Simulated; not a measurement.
# Rh3IrTm, a composed functional: a self-consistent calculation at fixed positions

Program: an electronic-structure code (development build), plane waves with its own PAW datasets. The cell is a known structure type with other elements put in, at an estimated volume. It was generated, and needn't be a real material.

## Input

Lengths are in Å, energies in eV and positions fractional. Keys for the starting density, mixing and convergence are left out.

```yaml
crystal:
  lattice:
    - [4.22252554, 0.0, 0.0]
    - [0.0, 4.22252554, 0.0]
    - [0.0, 0.0, 4.22252554]
  atoms:
    - { symbol: Rh, position: [0.0, 0.5, 0.5] }
    - { symbol: Rh, position: [0.5, 0.0, 0.5] }
    - { symbol: Rh, position: [0.5, 0.5, 0.0] }
    - { symbol: Ir, position: [0.5, 0.5, 0.5] }
    - { symbol: Tm, position: [0.0, 0.0, 0.0] }
kpoints:
  mp_grid: { grid: [4, 4, 4], shift: [0.5, 0.5, 0.5] }
magnetization:
  spin_polarized: false
scf:
  occupations: { method: fermi_dirac }
  lower_state_search: "off"
hamiltonian:
  pseudopotentials: { kind: paw }
  xc:
    exchange: { pbe: { weight: 1.0, kappa: 1.259, mu: 0.1353 } }
    correlation: pbe
basis:
  ecutwfc: 420
```

## Result

- Free energy: -43623.9903 eV per cell, -8724.7981 eV per atom (its zero depends on the PAW datasets)
- Energy extrapolated to zero smearing: -43623.7479 eV per cell
- Valence electrons: 91
- k-points at the start of the run: 4
- Spin: not polarised

Electrons near each atom are the smooth valence density's integral over a sphere (radii in Å: Rh 1.40, Ir 1.40, Tm 1.40). The spheres may overlap, only waves up to 11 Å⁻¹ are summed, and the values aren't ionic charges.

| Atom | Electrons |
|---|---|
| Rh 1 | 17.36 |
| Rh 2 | 17.36 |
| Rh 3 | 17.36 |
| Ir 4 | 18.67 |
| Tm 5 | 21.07 |

Long-wave Fourier components of the smooth valence density, as its integral over the cell times exp(-iG·r), in electrons:

| h k l | d, Å | Re | Im |
|---|---|---|---|
| 0 0 1 | 4.223 | -7.48 | 0.00 |
| 0 1 0 | 4.223 | -7.48 | 0.00 |
| 1 0 0 | 4.223 | -7.48 | 0.00 |
| 0 1 1 | 2.986 | 14.9 | 0.00 |
| 0 1 -1 | 2.986 | 14.9 | 0.00 |
| 1 0 1 | 2.986 | 14.9 | 0.00 |
| 1 0 -1 | 2.986 | 14.9 | 0.00 |
| 1 1 0 | 2.986 | 14.9 | 0.00 |
| 1 -1 0 | 2.986 | 14.9 | 0.00 |
| 1 1 1 | 2.438 | 32.1 | 0.00 |
| 1 1 -1 | 2.438 | 32.1 | 0.00 |
| 1 -1 1 | 2.438 | 32.1 | 0.00 |
| 1 -1 -1 | 2.438 | 32.1 | 0.00 |
| 0 0 2 | 2.111 | 40.2 | 0.00 |

This state isn't known to be the ground state.
